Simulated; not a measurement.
# Ce2Cu4Si2C2, r2SCAN: a self-consistent calculation at fixed positions

Program: an electronic-structure code (development build), plane waves with its own PAW datasets. The cell is a known structure type with other elements put in, at an estimated volume. It was generated, and needn't be a real material.

## Input

Lengths are in Å, energies in eV and positions fractional. Keys for the starting density, mixing and convergence are left out.

```yaml
crystal:
  lattice:
    - [3.87899472, 0.0, 0.0]
    - [1.93949786, -5.60529885, 0.0]
    - [0.0, 0.0, -7.24855468]
  atoms:
    - { symbol: Ce, position: [0.04809, 0.90382, 0.75] }
    - { symbol: Ce, position: [0.95191, 0.09618, 0.25] }
    - { symbol: Cu, position: [0.66488, 0.67024, 0.44238] }
    - { symbol: Cu, position: [0.33512, 0.32976, 0.94238] }
    - { symbol: Cu, position: [0.33512, 0.32976, 0.55762] }
    - { symbol: Cu, position: [0.66488, 0.67024, 0.05762] }
    - { symbol: Si, position: [0.76927, 0.46146, 0.75] }
    - { symbol: Si, position: [0.23073, 0.53854, 0.25] }
    - { symbol: C, position: [0.5, 0.0, 0.0] }
    - { symbol: C, position: [0.5, 0.0, 0.5] }
kpoints:
  mp_grid: { grid: [5, 3, 3], shift: [0.5, 0.0, 0.0] }
magnetization:
  spin_polarized: false
scf:
  occupations: { method: fermi_dirac, width: 0.077 }
  lower_state_search: standard
hamiltonian:
  pseudopotentials: { kind: paw }
  xc: r2scan
basis:
  ecutwfc: 500
```

## Result

- Free energy: -41487.1122 eV per cell, -4148.7112 eV per atom (its zero depends on the PAW datasets)
- Energy extrapolated to zero smearing: -41487.0305 eV per cell
- Valence electrons: 116
- k-points at the start of the run: 16
- Spin: not polarised

Electrons near each atom are the smooth valence density's integral over a sphere (radii in Å: Ce 1.40, Cu 1.40, Si 1.40, C 1.06). The spheres may overlap, only waves up to 11 Å⁻¹ are summed, and the values aren't ionic charges.

| Atom | Electrons |
|---|---|
| Ce 1 | 9.28 |
| Ce 2 | 9.28 |
| Cu 3 | 18.86 |
| Cu 4 | 18.86 |
| Cu 5 | 18.86 |
| Cu 6 | 18.86 |
| Si 7 | 3.39 |
| Si 8 | 3.39 |
| C 9 | 3.73 |
| C 10 | 3.73 |

Long-wave Fourier components of the smooth valence density, as its integral over the cell times exp(-iG·r), in electrons:

| h k l | d, Å | Re | Im |
|---|---|---|---|
| 0 1 0 | 5.605 | -17.4 | 0.00 |
| 0 1 1 | 4.434 | 13.3 | 0.00 |
| 0 1 -1 | 4.434 | -13.3 | 0.00 |
| 1 0 0 | 3.666 | -25.9 | 0.00 |
| 1 1 0 | 3.666 | -25.9 | 0.00 |
| 0 0 2 | 3.624 | 37.4 | 0.00 |
| 1 0 1 | 3.271 | 18.8 | 0.00 |
| 1 0 -1 | 3.271 | -18.8 | 0.00 |
| 1 1 1 | 3.271 | -18.8 | 0.00 |
| 1 1 -1 | 3.271 | 18.8 | 0.00 |
| 0 1 2 | 3.043 | -21.7 | 0.00 |
| 0 1 -2 | 3.043 | -21.7 | 0.00 |
| 0 2 0 | 2.803 | -21.6 | 0.00 |
| 1 2 0 | 2.691 | 54.9 | 0.00 |

This state isn't known to be the ground state.
